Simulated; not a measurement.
# Eu2Na2Sb2, r2SCAN: a self-consistent calculation at fixed positions

Program: an electronic-structure code (development build), plane waves with its own PAW datasets. The cell is a known structure type with other elements put in, at an estimated volume. It was generated, and needn't be a real material.

## Input

Lengths are in Å, energies in eV and positions fractional. Keys for the starting density, mixing and convergence are left out.

```yaml
crystal:
  lattice:
    - [4.212535, 0.0, 0.0]
    - [0.0, 4.212535, 0.0]
    - [0.0, 0.0, 8.763244]
  atoms:
    - { symbol: Eu, position: [0.0, 0.0, 0.0] }
    - { symbol: Eu, position: [0.5, 0.5, 0.0] }
    - { symbol: Na, position: [0.5, 0.0, 0.6315] }
    - { symbol: Na, position: [0.0, 0.5, 0.3685] }
    - { symbol: Sb, position: [0.5, 0.0, 0.2885] }
    - { symbol: Sb, position: [0.0, 0.5, 0.7115] }
kpoints:
  mp_grid: { grid: [4, 4, 2], shift: [0.5, 0.5, 0.0] }
magnetization:
  spin_polarized: false
scf:
  occupations: { method: methfessel_paxton, width: 0.0489 }
  lower_state_search: "off"
hamiltonian:
  pseudopotentials: { kind: paw }
  xc: r2scan
basis:
  ecutwfc: 500
```

## Result

- Free energy: -33522.1532 eV per cell, -5587.0255 eV per atom (its zero depends on the PAW datasets)
- Energy extrapolated to zero smearing: -33522.1522 eV per cell
- Valence electrons: 82
- k-points at the start of the run: 6
- Spin: not polarised

Electrons near each atom are the smooth valence density's integral over a sphere (radii in Å: Eu 1.40, Na 1.40, Sb 1.40). The spheres may overlap, only waves up to 11 Å⁻¹ are summed, and the values aren't ionic charges.

| Atom | Electrons |
|---|---|
| Eu 1 | 14.97 |
| Eu 2 | 14.97 |
| Na 3 | 8.35 |
| Na 4 | 8.35 |
| Sb 5 | 13.21 |
| Sb 6 | 13.21 |

Long-wave Fourier components of the smooth valence density, as its integral over the cell times exp(-iG·r), in electrons:

| h k l | d, Å | Re | Im |
|---|---|---|---|
| 0 0 1 | 8.763 | 13.0 | 0.00 |
| 0 0 2 | 4.382 | 3.41 | 0.00 |
| 0 1 1 | 3.797 | 0.00 | -9.99 |
| 0 1 -1 | 3.797 | 0.00 | 9.99 |
| 1 0 1 | 3.797 | 0.00 | 9.99 |
| 1 0 -1 | 3.797 | 0.00 | -9.99 |
| 0 1 2 | 3.037 | 0.00 | -5.07 |
| 0 1 -2 | 3.037 | 0.00 | 5.07 |
| 1 0 2 | 3.037 | 0.00 | 5.07 |
| 1 0 -2 | 3.037 | 0.00 | -5.07 |
| 1 1 0 | 2.979 | -11.9 | 0.00 |
| 1 -1 0 | 2.979 | -11.9 | 0.00 |
| 0 0 3 | 2.921 | 40.7 | 0.00 |
| 1 1 1 | 2.820 | 30.9 | 0.00 |

A later search on this cell and these settings reached a state 177 meV per atom lower, so the state above isn't the ground state.
